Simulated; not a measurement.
# Er4Rh8, PBE +U: a self-consistent calculation at fixed positions

Program: an electronic-structure code (development build), plane waves with its own PAW datasets. The cell matches entry 1524404 of the Crystallography Open Database, at 1.019 times its volume per atom.

## Input

Lengths are in Å, energies in eV and positions fractional. Keys for the starting density, mixing and convergence are left out.

```yaml
crystal:
  lattice:
    - [3.75643351, 3.75643351, 7.51286702]
    - [7.51286702, 3.75643351, 3.75643351]
    - [3.75643351, 7.51286702, 3.75643351]
  atoms:
    - { symbol: Er, position: [0.0, 0.0, 0.0], spin: 3.0 }
    - { symbol: Er, position: [0.5, 0.5, 0.5], spin: 3.0 }
    - { symbol: Er, position: [0.125, 0.125, 0.125], spin: 3.0 }
    - { symbol: Er, position: [0.625, 0.625, 0.625], spin: 3.0 }
    - { symbol: Rh, position: [0.3125, 0.3125, 0.3125], spin: 1.0 }
    - { symbol: Rh, position: [0.8125, 0.8125, 0.8125], spin: 1.0 }
    - { symbol: Rh, position: [0.0625, 0.5625, 0.0625], spin: 1.0 }
    - { symbol: Rh, position: [0.5625, 0.0625, 0.5625], spin: 1.0 }
    - { symbol: Rh, position: [0.0625, 0.5625, 0.5625], spin: 1.0 }
    - { symbol: Rh, position: [0.5625, 0.0625, 0.0625], spin: 1.0 }
    - { symbol: Rh, position: [0.0625, 0.0625, 0.5625], spin: 1.0 }
    - { symbol: Rh, position: [0.5625, 0.5625, 0.0625], spin: 1.0 }
kpoints:
  mp_grid: { grid: [4, 4, 4], shift: [0.5, 0.5, 0.5] }
magnetization:
  spin_polarized: true
scf:
  occupations: { method: fermi_dirac }
hamiltonian:
  pseudopotentials: { kind: paw }
  xc: pbe
  hubbard:
    projectors: atomic
    sites:
      - { species: Er, l: f, u_eff: 5.21 }
      - { species: Rh, l: d, u_eff: 2.49 }
basis:
  ecutwfc: 420
```

## Result

- Free energy: -99568.0921 eV per cell, -8297.3410 eV per atom (its zero depends on the PAW datasets)
- Energy extrapolated to zero smearing: -99567.9551 eV per cell
- Valence electrons: 224
- k-points at the start of the run: 32 (the crystal's symmetry wasn't imposed)
- Spin: collinear

Electrons near each atom are the smooth valence density's integral over a sphere (radii in Å: Er 1.40, Rh 1.40). The spheres may overlap, only waves up to 11 Å⁻¹ are summed, and the values aren't ionic charges. The spin moments are the program's own, from other spheres that don't overlap.

| Atom | Electrons | Spin moment, μB |
|---|---|---|
| Er 1 | 19.86 | 3.02 |
| Er 2 | 19.86 | 3.02 |
| Er 3 | 19.86 | 3.02 |
| Er 4 | 19.86 | 3.02 |
| Rh 5 | 16.44 | -0.03 |
| Rh 6 | 16.44 | -0.03 |
| Rh 7 | 16.44 | -0.03 |
| Rh 8 | 16.44 | -0.03 |
| Rh 9 | 16.44 | -0.03 |
| Rh 10 | 16.44 | -0.03 |
| Rh 11 | 16.44 | -0.03 |
| Rh 12 | 16.44 | -0.03 |

Long-wave Fourier components of the smooth valence density, as its integral over the cell times exp(-iG·r), in electrons:

| h k l | d, Å | Re | Im |
|---|---|---|---|
| 0 1 1 | 4.338 | -3.49 | 3.49 |
| 1 0 1 | 4.338 | -3.49 | 3.49 |
| 1 1 0 | 4.338 | -3.49 | 3.49 |
| 2 2 2 | 4.338 | -3.51 | -3.51 |
| 0 1 -1 | 2.656 | 52.3 | 0.00 |
| 1 -1 0 | 2.656 | 52.3 | 0.00 |
| 2 3 3 | 2.656 | 52.3 | 0.00 |
| 1 0 -1 | 2.656 | 52.3 | 0.00 |
| 3 2 3 | 2.656 | 52.3 | 0.00 |
| 3 3 2 | 2.656 | 52.3 | 0.00 |
| 0 2 0 | 2.265 | 45.6 | -45.6 |
| 0 0 2 | 2.265 | 45.6 | -45.6 |
| 1 2 3 | 2.265 | 45.6 | 45.6 |
| 1 3 2 | 2.265 | 45.6 | 45.6 |

This state isn't known to be the ground state. An open f shell has many self-consistent states, and a run often ends in a higher one.
